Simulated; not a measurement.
# Se4Si2Ag2F8Au2, PBE: a self-consistent calculation at fixed positions

Program: an electronic-structure code (development build), plane waves with its own PAW datasets. The cell is a stack of two films. It was generated, and needn't be a real material.

## Input

Lengths are in Å, energies in eV and positions fractional. Keys for the starting density, mixing and convergence are left out.

```yaml
crystal:
  lattice:
    - [5.762267, -0.023729, 0.02105]
    - [-0.024283, 5.848494, 0.009546]
    - [0.039867, 0.017667, 10.953158]
  atoms:
    - { symbol: Se, position: [0.767027, 0.392905, 0.345377] }
    - { symbol: Se, position: [0.363217, 0.157029, 0.338185] }
    - { symbol: Se, position: [0.850931, 0.919251, 0.337219] }
    - { symbol: Se, position: [0.238025, 0.672791, 0.334896] }
    - { symbol: Si, position: [0.556334, 0.291504, 0.115372] }
    - { symbol: Si, position: [0.066131, 0.77915, 0.121465] }
    - { symbol: Ag, position: [0.710006, 0.306253, 0.910315] }
    - { symbol: Ag, position: [0.209289, 0.818659, 0.902658] }
    - { symbol: F, position: [0.876718, 0.97091, 0.773161] }
    - { symbol: F, position: [0.376515, 0.134951, 0.778102] }
    - { symbol: F, position: [0.536097, 0.631473, 0.775952] }
    - { symbol: F, position: [0.048258, 0.467601, 0.770623] }
    - { symbol: F, position: [0.043847, 0.481957, 0.550459] }
    - { symbol: F, position: [0.53791, 0.631434, 0.556467] }
    - { symbol: F, position: [0.367755, 0.133935, 0.548947] }
    - { symbol: F, position: [0.885844, 0.98232, 0.547534] }
    - { symbol: Au, position: [0.704272, 0.781839, 0.655705] }
    - { symbol: Au, position: [0.22371, 0.305512, 0.66103] }
kpoints:
  mp_grid: { grid: [3, 3, 2], shift: [0.5, 0.5, 0.5] }
magnetization:
  spin_polarized: false
scf:
  occupations: { method: fermi_dirac }
  lower_state_search: "off"
hamiltonian:
  pseudopotentials: { kind: paw }
  xc: pbe
basis:
  ecutwfc: 420
```

## Result

- Free energy: -71078.1352 eV per cell, -3948.7853 eV per atom (its zero depends on the PAW datasets)
- Energy extrapolated to zero smearing: -71078.0441 eV per cell
- Valence electrons: 204
- k-points at the start of the run: 9
- Spin: not polarised

Electrons near each atom are the smooth valence density's integral over a sphere (radii in Å: Se 1.40, Si 1.40, Ag 1.40, F 0.96, Au 1.40). The spheres may overlap, only waves up to 11 Å⁻¹ are summed, and the values aren't ionic charges.

| Atom | Electrons |
|---|---|
| Se 1 | 14.66 |
| Se 2 | 14.68 |
| Se 3 | 14.68 |
| Se 4 | 14.71 |
| Si 5 | 2.77 |
| Si 6 | 2.79 |
| Ag 7 | 17.84 |
| Ag 8 | 17.81 |
| F 9 | 6.69 |
| F 10 | 6.75 |
| F 11 | 6.75 |
| F 12 | 6.76 |
| F 13 | 6.70 |
| F 14 | 6.90 |
| F 15 | 6.80 |
| F 16 | 6.68 |
| Au 17 | 18.93 |
| Au 18 | 18.92 |

Long-wave Fourier components of the smooth valence density, as its integral over the cell times exp(-iG·r), in electrons:

| h k l | d, Å | Re | Im |
|---|---|---|---|
| 0 0 1 | 10.953 | -38.7 | 29.4 |
| 0 1 0 | 5.848 | 1.00 | -1.31 |
| 1 0 0 | 5.762 | 0.21 | -1.19 |
| 0 0 2 | 5.476 | -28.2 | 38.3 |
| 0 1 1 | 5.166 | -0.08 | -3.91 |
| 0 1 -1 | 5.152 | 2.10 | 3.28 |
| 1 0 1 | 5.115 | 1.05 | -3.15 |
| 1 0 -1 | 5.084 | -2.71 | 2.58 |
| 1 -1 0 | 4.122 | 4.91 | -12.2 |
| 1 1 0 | 4.088 | -0.33 | 11.5 |
| 0 1 2 | 4.004 | 2.36 | 3.86 |
| 0 1 -2 | 3.991 | -3.07 | -7.21 |
| 1 0 2 | 3.984 | -0.87 | 5.85 |
| 1 0 -2 | 3.955 | 0.74 | 0.55 |

This state isn't known to be the ground state.
